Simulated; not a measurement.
# CdF2, PBEsol: a self-consistent calculation at fixed positions

Program: an electronic-structure code (development build), plane waves with its own PAW datasets. The cell is strained, with displaced atoms. It was generated, and needn't be a real material.

## Input

Lengths are in Å, energies in eV and positions fractional. Keys for the starting density, mixing and convergence are left out.

```yaml
crystal:
  lattice:
    - [-0.046904, 2.745304, 2.705125]
    - [2.594039, -0.033537, 2.691758]
    - [2.632769, 2.770666, -0.072267]
  atoms:
    - { symbol: Cd, position: [0.017639, 0.990924, 0.996886] }
    - { symbol: F, position: [0.233312, 0.250015, 0.221156] }
    - { symbol: F, position: [0.782455, 0.742904, 0.736154] }
kpoints:
  mp_grid: { grid: [6, 6, 6], shift: [0.0, 0.0, 0.5] }
magnetization:
  spin_polarized: false
scf:
  occupations: { method: fermi_dirac }
  lower_state_search: "off"
hamiltonian:
  pseudopotentials: { kind: paw }
  xc: pbesol
basis:
  ecutwfc: 420
```

## Result

- Free energy: -9785.7433 eV per cell, -3261.9144 eV per atom (its zero depends on the PAW datasets)
- Energy extrapolated to zero smearing: -9785.7433 eV per cell
- Valence electrons: 34
- k-points at the start of the run: 108
- Spin: not polarised

Electrons near each atom are the smooth valence density's integral over a sphere (radii in Å: Cd 1.40, F 0.96). The spheres may overlap, only waves up to 11 Å⁻¹ are summed, and the values aren't ionic charges.

| Atom | Electrons |
|---|---|
| Cd 1 | 18.56 |
| F 2 | 6.69 |
| F 3 | 6.67 |

Long-wave Fourier components of the smooth valence density, as its integral over the cell times exp(-iG·r), in electrons:

| h k l | d, Å | Re | Im |
|---|---|---|---|
| 0 0 1 | 3.186 | 14.5 | 0.35 |
| 1 0 0 | 3.148 | 15.5 | -1.61 |
| 0 1 0 | 3.124 | 13.5 | 0.78 |
| 1 1 1 | 3.074 | 11.7 | -0.67 |
| 1 0 1 | 2.774 | 2.43 | -2.03 |
| 1 1 0 | 2.733 | 2.28 | -0.40 |
| 0 1 1 | 2.636 | 2.21 | -0.64 |
| 0 1 -1 | 1.968 | 16.9 | -0.52 |
| 1 0 -1 | 1.928 | 16.3 | -2.54 |
| 2 1 1 | 1.926 | 16.0 | -0.88 |
| 1 -1 0 | 1.914 | 16.1 | -2.01 |
| 1 1 2 | 1.907 | 15.9 | 1.62 |
| 1 2 1 | 1.868 | 15.7 | 1.13 |
| 1 0 2 | 1.676 | 5.73 | -0.85 |

This state isn't known to be the ground state.
